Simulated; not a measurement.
# Co3S2Sn2, PBE with spin-orbit coupling: a self-consistent calculation at fixed positions

Program: an electronic-structure code (development build), plane waves with its own PAW datasets. The cell is strained, with displaced atoms. It was generated, and needn't be a real material.

## Input

Lengths are in Å, energies in eV and positions fractional. Keys for the starting density, mixing and convergence are left out.

```yaml
crystal:
  lattice:
    - [2.524041, 4.665054, -0.0173]
    - [-2.528622, 4.667699, -0.19282]
    - [0.144888, -3.21, 4.568663]
  atoms:
    - { symbol: Co, position: [0.037652, 0.916385, 0.407166], spin: 3, spin_axis: [0.02594, -0.5747, 0.81795] }
    - { symbol: Co, position: [0.571699, 0.911529, 0.480637], spin: -3, spin_axis: [0.02594, -0.5747, 0.81795] }
    - { symbol: Co, position: [0.99278, 0.561615, 0.51906], spin: 3, spin_axis: [0.02594, -0.5747, 0.81795] }
    - { symbol: S, position: [0.196968, 0.291787, 0.842336] }
    - { symbol: S, position: [0.693114, 0.753915, 0.152921] }
    - { symbol: Sn, position: [0.437928, 0.49655, 0.440579] }
    - { symbol: Sn, position: [0.946322, 0.94856, 0.918444] }
kpoints:
  mp_grid: { grid: [4, 5, 4], shift: [0.0, 0.0, 0.5] }
magnetization:
  noncollinear: true
  spin_orbit: true
scf:
  occupations: { method: cold, width: 0.1085 }
hamiltonian:
  pseudopotentials: { kind: paw_fr }
  xc: pbe
basis:
  ecutwfc: 420
```

## Result

- Free energy: -29230.9968 eV per cell, -4175.8567 eV per atom (its zero depends on the PAW datasets)
- Energy extrapolated to zero smearing: -29230.9994 eV per cell
- Valence electrons: 91
- k-points at the start of the run: 80
- Spin: spinor wavefunctions, with every site's spin moment under 0.01 μB

Electrons near each atom are the smooth valence density's integral over a sphere (radii in Å: Co 1.39, S 1.32, Sn 1.40). The spheres may overlap, only waves up to 11 Å⁻¹ are summed, and the values aren't ionic charges.

| Atom | Electrons |
|---|---|
| Co 1 | 17.77 |
| Co 2 | 18.11 |
| Co 3 | 17.96 |
| S 4 | 5.39 |
| S 5 | 6.27 |
| Sn 6 | 12.65 |
| Sn 7 | 12.76 |

Long-wave Fourier components of the smooth valence density, as its integral over the cell times exp(-iG·r), in electrons:

| h k l | d, Å | Re | Im |
|---|---|---|---|
| 0 0 1 | 4.488 | -37.6 | -6.72 |
| 1 1 -1 | 4.468 | 11.3 | 1.26 |
| 1 0 0 | 4.263 | 15.7 | 3.02 |
| 0 1 0 | 4.116 | 9.86 | 23.5 |
| 0 1 -1 | 3.847 | -0.85 | -13.1 |
| 1 1 0 | 3.756 | -4.01 | 15.6 |
| 1 0 -1 | 3.644 | 1.92 | -3.00 |
| 1 1 -2 | 2.789 | 0.04 | -11.2 |
| 1 0 1 | 2.732 | 1.68 | 4.96 |
| 2 1 -1 | 2.648 | 6.97 | 17.6 |
| 1 2 -1 | 2.645 | 6.42 | 14.0 |
| 0 1 1 | 2.584 | 10.1 | -16.0 |
| 1 -1 0 | 2.522 | 8.26 | 1.25 |
| 0 1 -2 | 2.387 | 5.61 | -0.95 |

This state isn't known to be the ground state.
